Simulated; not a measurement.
# LaCo2B2, HSE06: a self-consistent calculation at fixed positions

Program: an electronic-structure code (development build), plane waves with its own PAW datasets. The cell matches entry 1510997 of the Crystallography Open Database, at 1.042 times its volume per atom.

## Input

Lengths are in Å, energies in eV and positions fractional. Keys for the starting density, mixing and convergence are left out.

```yaml
crystal:
  lattice:
    - [-1.83442513, 1.83442513, 5.18248164]
    - [1.83442513, -1.83442513, 5.18248164]
    - [1.83442513, 1.83442513, -5.18248164]
  atoms:
    - { symbol: La, position: [0.0, 0.0, 0.0] }
    - { symbol: Co, position: [0.75, 0.25, 0.5], spin: 3.0 }
    - { symbol: Co, position: [0.25, 0.75, 0.5], spin: 3.0 }
    - { symbol: B, position: [0.375, 0.375, 0.0] }
    - { symbol: B, position: [0.625, 0.625, 0.0] }
kpoints:
  mp_grid: { grid: [5, 5, 7], shift: [0, 0, 0] }
magnetization:
  spin_polarized: true
scf:
  occupations: { method: fermi_dirac }
hamiltonian:
  pseudopotentials: { kind: paw }
  xc: hse06
basis:
  ecutwfc: 420
```

## Result

- Free energy: -16814.7390 eV per cell, -3362.9478 eV per atom (its zero depends on the PAW datasets)
- Energy extrapolated to zero smearing: -16814.7072 eV per cell
- Valence electrons: 51
- k-points at the start of the run: 54
- Spin: collinear
- Total spin moment of the cell: about 2.9 μB

Electrons near each atom are the smooth valence density's integral over a sphere (radii in Å: La 1.40, Co 1.39, B 1.15). The spheres may overlap, only waves up to 11 Å⁻¹ are summed, and the values aren't ionic charges. The spin moments are the program's own, from other spheres that don't overlap.

| Atom | Electrons | Spin moment, μB |
|---|---|---|
| La 1 | 8.31 | -0.02 |
| Co 2 | 16.80 | 1.86 |
| Co 3 | 16.80 | 1.86 |
| B 4 | 2.61 | -0.24 |
| B 5 | 2.61 | -0.24 |

Long-wave Fourier components of the smooth valence density, as its integral over the cell times exp(-iG·r), in electrons:

| h k l | d, Å | Re | Im |
|---|---|---|---|
| 1 1 -1 | 5.183 | -22.9 | 0.00 |
| 0 1 0 | 3.459 | 2.59 | 0.00 |
| 0 1 -1 | 3.459 | 2.63 | 0.00 |
| 1 0 0 | 3.459 | 2.59 | 0.00 |
| 1 0 -1 | 3.459 | 2.63 | 0.00 |
| 0 0 1 | 2.594 | -18.1 | 0.00 |
| 1 -1 0 | 2.594 | -18.1 | 0.00 |
| 2 2 -2 | 2.591 | 23.9 | 0.00 |
| 1 2 -2 | 2.515 | 4.13 | 0.00 |
| 1 2 -1 | 2.515 | 4.15 | 0.00 |
| 2 1 -2 | 2.515 | 4.13 | 0.00 |
| 2 1 -1 | 2.515 | 4.15 | 0.00 |
| 0 2 -1 | 2.320 | 23.7 | 0.00 |
| 1 1 0 | 2.320 | 23.8 | 0.00 |

This state isn't known to be the ground state.
